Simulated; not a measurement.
# SrCuO3, r2SCAN with spin-orbit coupling: a self-consistent calculation at fixed positions

Program: an electronic-structure code (development build), plane waves with its own PAW datasets. The cell is a known structure type with other elements put in, at an estimated volume. It was generated, and needn't be a real material.

## Input

Lengths are in Å, energies in eV and positions fractional. Keys for the starting density, mixing and convergence are left out.

```yaml
crystal:
  lattice:
    - [3.926553, 0.0, 0.0]
    - [0.0, 3.926553, 0.0]
    - [0.0, 0.0, 3.926553]
  atoms:
    - { symbol: Sr, position: [0.5, 0.5, 0.5] }
    - { symbol: Cu, position: [0.0, 0.0, 0.0], spin: 1, spin_axis: [0.0, 0.0, 1.0] }
    - { symbol: O, position: [0.5, 0.0, 0.0] }
    - { symbol: O, position: [0.0, 0.5, 0.0] }
    - { symbol: O, position: [0.0, 0.0, 0.5] }
kpoints:
  mp_grid: { grid: [5, 5, 5], shift: [0.5, 0.5, 0.5] }
magnetization:
  noncollinear: true
  spin_orbit: true
scf:
  occupations: { method: fermi_dirac }
hamiltonian:
  pseudopotentials: { kind: paw_fr }
  xc: r2scan
basis:
  ecutwfc: 500
```

## Result

- Free energy: -11885.7103 eV per cell, -2377.1421 eV per atom (its zero depends on the PAW datasets)
- Energy extrapolated to zero smearing: -11885.6550 eV per cell
- Valence electrons: 47
- k-points at the start of the run: 18
- Spin: spinor wavefunctions
- Total spin moment of the cell: about (0.0, 0.0, 0.7) μB

Electrons near each atom are the smooth valence density's integral over a sphere (radii in Å: Sr 1.40, Cu 1.40, O 0.95). The spheres may overlap, only waves up to 11 Å⁻¹ are summed, and the values aren't ionic charges. The spin moments are the program's own, under a smooth weight round each atom that overlaps its neighbours', so an atom can show some of a neighbour's spin and they needn't add up to the total.

| Atom | Electrons | Spin moment (x, y, z), μB |
|---|---|---|
| Sr 1 | 8.00 | 0.00, 0.00, 0.00 |
| Cu 2 | 19.33 | 0.00, 0.00, 0.05 |
| O 3 | 5.59 | 0.00, 0.00, 0.21 |
| O 4 | 5.59 | 0.00, 0.00, 0.21 |
| O 5 | 5.59 | 0.00, 0.00, 0.21 |

Long-wave Fourier components of the smooth valence density, as its integral over the cell times exp(-iG·r), in electrons:

| h k l | d, Å | Re | Im |
|---|---|---|---|
| 0 0 1 | 3.927 | 14.9 | 0.00 |
| 0 1 0 | 3.927 | 14.9 | 0.00 |
| 1 0 0 | 3.927 | 14.9 | 0.00 |
| 0 1 1 | 2.776 | 13.8 | 0.00 |
| 0 1 -1 | 2.776 | 13.8 | 0.00 |
| 1 0 1 | 2.776 | 13.8 | 0.00 |
| 1 0 -1 | 2.776 | 13.8 | 0.00 |
| 1 1 0 | 2.776 | 13.8 | 0.00 |
| 1 -1 0 | 2.776 | 13.8 | 0.00 |
| 1 1 1 | 2.267 | -1.19 | 0.00 |
| 1 1 -1 | 2.267 | -1.19 | 0.00 |
| 1 -1 1 | 2.267 | -1.19 | 0.00 |
| 1 -1 -1 | 2.267 | -1.19 | 0.00 |
| 0 0 2 | 1.963 | 22.1 | 0.00 |

This state isn't known to be the ground state.
